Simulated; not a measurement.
# O8Hg2S2, r2SCAN: a self-consistent calculation at fixed positions

Program: an electronic-structure code (development build), plane waves with its own PAW datasets. The cell is a slab in vacuum. It was generated, and needn't be a real material.

## Input

Lengths are in Å, energies in eV and positions fractional. Keys for the starting density, mixing and convergence are left out.

```yaml
crystal:
  lattice:
    - [6.700191, 0.0, 0.0]
    - [0.013504, 6.513352, 0.0]
    - [0.0, 0.0, 20.07148966]
  atoms:
    - { symbol: O, position: [0.111863, 0.998858, 0.43182498] }
    - { symbol: O, position: [0.652144, 0.500631, 0.44940054] }
    - { symbol: O, position: [0.747787, 0.005375, 0.43785848] }
    - { symbol: O, position: [0.628331, 0.497105, 0.56817502] }
    - { symbol: O, position: [0.953454, 0.186429, 0.52011286] }
    - { symbol: O, position: [0.955184, 0.807091, 0.51934142] }
    - { symbol: O, position: [0.395096, 0.690209, 0.49742122] }
    - { symbol: O, position: [0.394312, 0.308521, 0.49907978] }
    - { symbol: Hg, position: [0.435062, 0.002036, 0.47925531] }
    - { symbol: Hg, position: [0.008567, 0.5062, 0.50509094] }
    - { symbol: S, position: [0.932556, 0.995373, 0.47832352] }
    - { symbol: S, position: [0.510158, 0.497277, 0.50416952] }
kpoints:
  mp_grid: { grid: [3, 3, 1], shift: [0.0, 0.5, 0.0] }
magnetization:
  spin_polarized: false
scf:
  occupations: { method: fermi_dirac }
hamiltonian:
  pseudopotentials: { kind: paw }
  xc: r2scan
basis:
  ecutwfc: 500
```

## Result

- Free energy: -34005.8606 eV per cell, -2833.8217 eV per atom (its zero depends on the PAW datasets)
- Energy extrapolated to zero smearing: -34005.8602 eV per cell
- Valence electrons: 100
- k-points at the start of the run: 5
- Spin: not polarised

Electrons near each atom are the smooth valence density's integral over a sphere (radii in Å: O 0.95, Hg 1.40, S 1.32). The spheres may overlap, only waves up to 11 Å⁻¹ are summed, and the values aren't ionic charges.

| Atom | Electrons |
|---|---|
| O 1 | 5.88 |
| O 2 | 5.98 |
| O 3 | 5.92 |
| O 4 | 5.87 |
| O 5 | 5.92 |
| O 6 | 5.98 |
| O 7 | 5.99 |
| O 8 | 6.03 |
| Hg 9 | 18.53 |
| Hg 10 | 18.41 |
| S 11 | 9.71 |
| S 12 | 10.23 |

Long-wave Fourier components of the smooth valence density, as its integral over the cell times exp(-iG·r), in electrons:

| h k l | d, Å | Re | Im |
|---|---|---|---|
| 0 0 1 | 20.072 | -96.7 | -5.37 |
| 0 0 2 | 10.036 | 87.3 | 9.85 |
| 1 0 0 | 6.700 | -0.16 | 1.53 |
| 0 0 3 | 6.691 | -73.8 | -12.7 |
| 0 1 0 | 6.513 | -0.05 | 0.33 |
| 1 0 1 | 6.355 | -0.74 | 0.16 |
| 1 0 -1 | 6.355 | 0.75 | -1.74 |
| 0 1 1 | 6.195 | 0.43 | -8.49 |
| 0 1 -1 | 6.195 | 0.34 | 7.79 |
| 1 0 2 | 5.572 | 1.76 | -3.61 |
| 1 0 -2 | 5.572 | -0.89 | 1.11 |
| 0 1 2 | 5.463 | -1.42 | 15.2 |
| 0 1 -2 | 5.463 | -1.26 | -14.4 |
| 0 0 4 | 5.018 | 58.4 | 13.7 |

This state isn't known to be the ground state.
